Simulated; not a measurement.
# Sr2Sn4Ir2, PBE: a self-consistent calculation at fixed positions

Program: an electronic-structure code (development build), plane waves with its own PAW datasets. The cell is a known structure type with other elements put in, then strained and with its atoms displaced. It was generated, and needn't be a real material.

## Input

Lengths are in Å, energies in eV and positions fractional. Keys for the starting density, mixing and convergence are left out.

```yaml
crystal:
  lattice:
    - [4.341247, 0.096243, -0.032864]
    - [2.045647, -5.874461, -0.169073]
    - [0.059754, -0.213721, -7.691893]
  atoms:
    - { symbol: Sr, position: [0.036564, 0.936047, 0.744498] }
    - { symbol: Sr, position: [0.884886, 0.144011, 0.230737] }
    - { symbol: Sn, position: [0.295701, 0.317223, 0.957585] }
    - { symbol: Sn, position: [0.685213, 0.689571, 0.453988] }
    - { symbol: Sn, position: [0.663021, 0.680585, 0.029493] }
    - { symbol: Sn, position: [0.338261, 0.353086, 0.537256] }
    - { symbol: Ir, position: [0.795268, 0.437734, 0.761211] }
    - { symbol: Ir, position: [0.219057, 0.580119, 0.240647] }
kpoints:
  mp_grid: { grid: [4, 3, 3], shift: [0.5, 0.5, 0.0] }
magnetization:
  spin_polarized: false
scf:
  occupations: { method: fermi_dirac }
  lower_state_search: "off"
hamiltonian:
  pseudopotentials: { kind: paw }
  xc: pbe
basis:
  ecutwfc: 420
```

## Result

- Free energy: -55059.4864 eV per cell, -6882.4358 eV per atom (its zero depends on the PAW datasets)
- Energy extrapolated to zero smearing: -55059.4245 eV per cell
- Valence electrons: 110
- k-points at the start of the run: 18
- Spin: not polarised

Electrons near each atom are the smooth valence density's integral over a sphere (radii in Å: Sr 1.40, Sn 1.40, Ir 1.40). The spheres may overlap, only waves up to 11 Å⁻¹ are summed, and the values aren't ionic charges.

| Atom | Electrons |
|---|---|
| Sr 1 | 8.08 |
| Sr 2 | 8.09 |
| Sn 3 | 12.44 |
| Sn 4 | 12.34 |
| Sn 5 | 12.41 |
| Sn 6 | 12.39 |
| Ir 7 | 16.10 |
| Ir 8 | 16.04 |

Long-wave Fourier components of the smooth valence density, as its integral over the cell times exp(-iG·r), in electrons:

| h k l | d, Å | Re | Im |
|---|---|---|---|
| 0 0 1 | 7.683 | 2.99 | 0.37 |
| 0 1 0 | 5.912 | -36.0 | -0.12 |
| 0 1 1 | 4.813 | 13.2 | -1.11 |
| 0 1 -1 | 4.567 | -12.8 | -2.59 |
| 1 0 0 | 4.131 | -0.79 | 2.11 |
| 1 1 0 | 4.016 | -6.73 | -0.12 |
| 0 0 2 | 3.841 | -1.48 | 0.81 |
| 1 0 -1 | 3.643 | 11.4 | -3.17 |
| 1 0 1 | 3.635 | -7.93 | 1.77 |
| 1 1 1 | 3.610 | 12.3 | -6.36 |
| 1 1 -1 | 3.510 | -15.1 | -2.15 |
| 0 1 2 | 3.304 | -2.54 | 0.66 |
| 0 1 -2 | 3.144 | -1.81 | 3.04 |
| 1 -1 0 | 2.983 | 23.1 | 4.68 |

This state isn't known to be the ground state.
